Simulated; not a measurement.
# TbBPd3, r2SCAN: a self-consistent calculation at fixed positions

Program: an electronic-structure code (development build), plane waves with its own PAW datasets. The cell is a slab in vacuum. It was generated, and needn't be a real material.

## Input

Lengths are in Å, energies in eV and positions fractional. Keys for the starting density, mixing and convergence are left out.

```yaml
crystal:
  lattice:
    - [4.10141, 0.0, 0.0]
    - [-0.000195, 4.106709, 0.0]
    - [0.0, 0.0, 19.09639186]
  atoms:
    - { symbol: Tb, position: [0.009249, 0.994609, 0.55211269] }
    - { symbol: B, position: [0.523903, 0.507811, 0.45131498] }
    - { symbol: Pd, position: [0.017706, 0.507025, 0.45215081] }
    - { symbol: Pd, position: [0.516493, 0.007403, 0.44511026] }
    - { symbol: Pd, position: [0.502829, 0.499223, 0.55488974] }
kpoints:
  mp_grid: { grid: [5, 5, 1], shift: [0.5, 0.0, 0.0] }
magnetization:
  spin_polarized: false
scf:
  occupations: { method: gaussian, width: 0.0456 }
hamiltonian:
  pseudopotentials: { kind: paw }
  xc: r2scan
efield:
  axis: 3
  dipole_correction: true
  amplitude: 0.052
basis:
  ecutwfc: 500
```

## Result

- Free energy: -31065.2020 eV per cell, -6213.0404 eV per atom (its zero depends on the PAW datasets)
- Energy extrapolated to zero smearing: -31065.2003 eV per cell
- Valence electrons: 76
- k-points at the start of the run: 13
- Spin: not polarised

Electrons near each atom are the smooth valence density's integral over a sphere (radii in Å: Tb 1.40, B 1.15, Pd 1.40). The spheres may overlap, only waves up to 11 Å⁻¹ are summed, and the values aren't ionic charges.

| Atom | Electrons |
|---|---|
| Tb 1 | 16.87 |
| B 2 | 3.34 |
| Pd 3 | 17.63 |
| Pd 4 | 17.55 |
| Pd 5 | 17.57 |

Long-wave Fourier components of the smooth valence density, as its integral over the cell times exp(-iG·r), in electrons:

| h k l | d, Å | Re | Im |
|---|---|---|---|
| 0 0 1 | 19.096 | -71.0 | -0.18 |
| 0 0 2 | 9.548 | 57.0 | 0.48 |
| 0 0 3 | 6.365 | -37.4 | -0.91 |
| 0 0 4 | 4.774 | 15.9 | 1.36 |
| 0 1 0 | 4.107 | -2.10 | 0.48 |
| 1 0 0 | 4.101 | -2.08 | -0.36 |
| 0 1 1 | 4.015 | 1.92 | -0.82 |
| 0 1 -1 | 4.015 | 2.19 | -0.09 |
| 1 0 1 | 4.010 | 1.93 | 1.15 |
| 1 0 -1 | 4.010 | 1.37 | -0.43 |
| 0 0 5 | 3.819 | 3.90 | -1.74 |
| 0 1 2 | 3.773 | -1.68 | 0.88 |
| 0 1 -2 | 3.773 | -2.17 | -0.09 |
| 1 0 2 | 3.768 | -1.00 | -1.77 |

This state isn't known to be the ground state.
